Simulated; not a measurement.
# Zn4Pd4, a composed functional: a self-consistent calculation at fixed positions

Program: an electronic-structure code (development build), plane waves with its own PAW datasets. The cell is disordered. It was generated, and needn't be a real material.

## Input

Lengths are in Å, energies in eV and positions fractional. Keys for the starting density, mixing and convergence are left out.

```yaml
crystal:
  lattice:
    - [4.391275, -1.595975, 0.154391]
    - [-0.312239, 5.059763, -1.044259]
    - [-0.169767, -0.169879, 5.464488]
  atoms:
    - { symbol: Zn, position: [0.215884, 0.78907, 0.579453] }
    - { symbol: Zn, position: [0.169497, 0.146167, 0.999217] }
    - { symbol: Zn, position: [0.731781, 0.882589, 0.712994] }
    - { symbol: Zn, position: [0.036532, 0.127753, 0.418661] }
    - { symbol: Pd, position: [0.559068, 0.331056, 0.701707] }
    - { symbol: Pd, position: [0.107763, 0.575815, 0.946647] }
    - { symbol: Pd, position: [0.517069, 0.057387, 0.250472] }
    - { symbol: Pd, position: [0.629322, 0.610653, 0.159329] }
kpoints:
  mp_grid: { grid: [4, 4, 4], shift: [0.0, 0.5, 0.5] }
magnetization:
  spin_polarized: false
scf:
  occupations: { method: fermi_dirac }
  lower_state_search: "off"
hamiltonian:
  pseudopotentials: { kind: paw }
  xc: { exchange: rpw86, correlation: lyp }
basis:
  ecutwfc: 420
```

## Result

- Free energy: -41452.8461 eV per cell, -5181.6058 eV per atom (its zero depends on the PAW datasets)
- Energy extrapolated to zero smearing: -41452.8029 eV per cell
- Valence electrons: 120
- k-points at the start of the run: 32
- Spin: not polarised

Electrons near each atom are the smooth valence density's integral over a sphere (radii in Å: Zn 1.40, Pd 1.40). The spheres may overlap, only waves up to 11 Å⁻¹ are summed, and the values aren't ionic charges.

| Atom | Electrons |
|---|---|
| Zn 1 | 11.55 |
| Zn 2 | 11.85 |
| Zn 3 | 11.51 |
| Zn 4 | 11.60 |
| Pd 5 | 17.57 |
| Pd 6 | 17.49 |
| Pd 7 | 17.63 |
| Pd 8 | 17.51 |

Long-wave Fourier components of the smooth valence density, as its integral over the cell times exp(-iG·r), in electrons:

| h k l | d, Å | Re | Im |
|---|---|---|---|
| 0 0 1 | 5.303 | 8.07 | 1.48 |
| 0 1 0 | 4.606 | 5.16 | -0.61 |
| 1 0 0 | 4.275 | -11.1 | -2.52 |
| 1 -1 0 | 4.057 | 3.22 | -8.92 |
| 0 1 -1 | 3.994 | -17.2 | 13.0 |
| 1 0 -1 | 3.478 | 1.62 | -12.3 |
| 1 -1 1 | 3.452 | 6.70 | -1.51 |
| 1 0 1 | 3.196 | 5.20 | 3.10 |
| 0 1 1 | 3.120 | -18.9 | -5.90 |
| 1 -1 -1 | 3.033 | -0.91 | 4.45 |
| 0 0 2 | 2.652 | -6.14 | -12.2 |
| 1 1 0 | 2.645 | -2.00 | 1.51 |
| 0 1 -2 | 2.588 | -17.3 | -2.60 |
| 1 1 -1 | 2.574 | 3.47 | -11.6 |

This state isn't known to be the ground state.
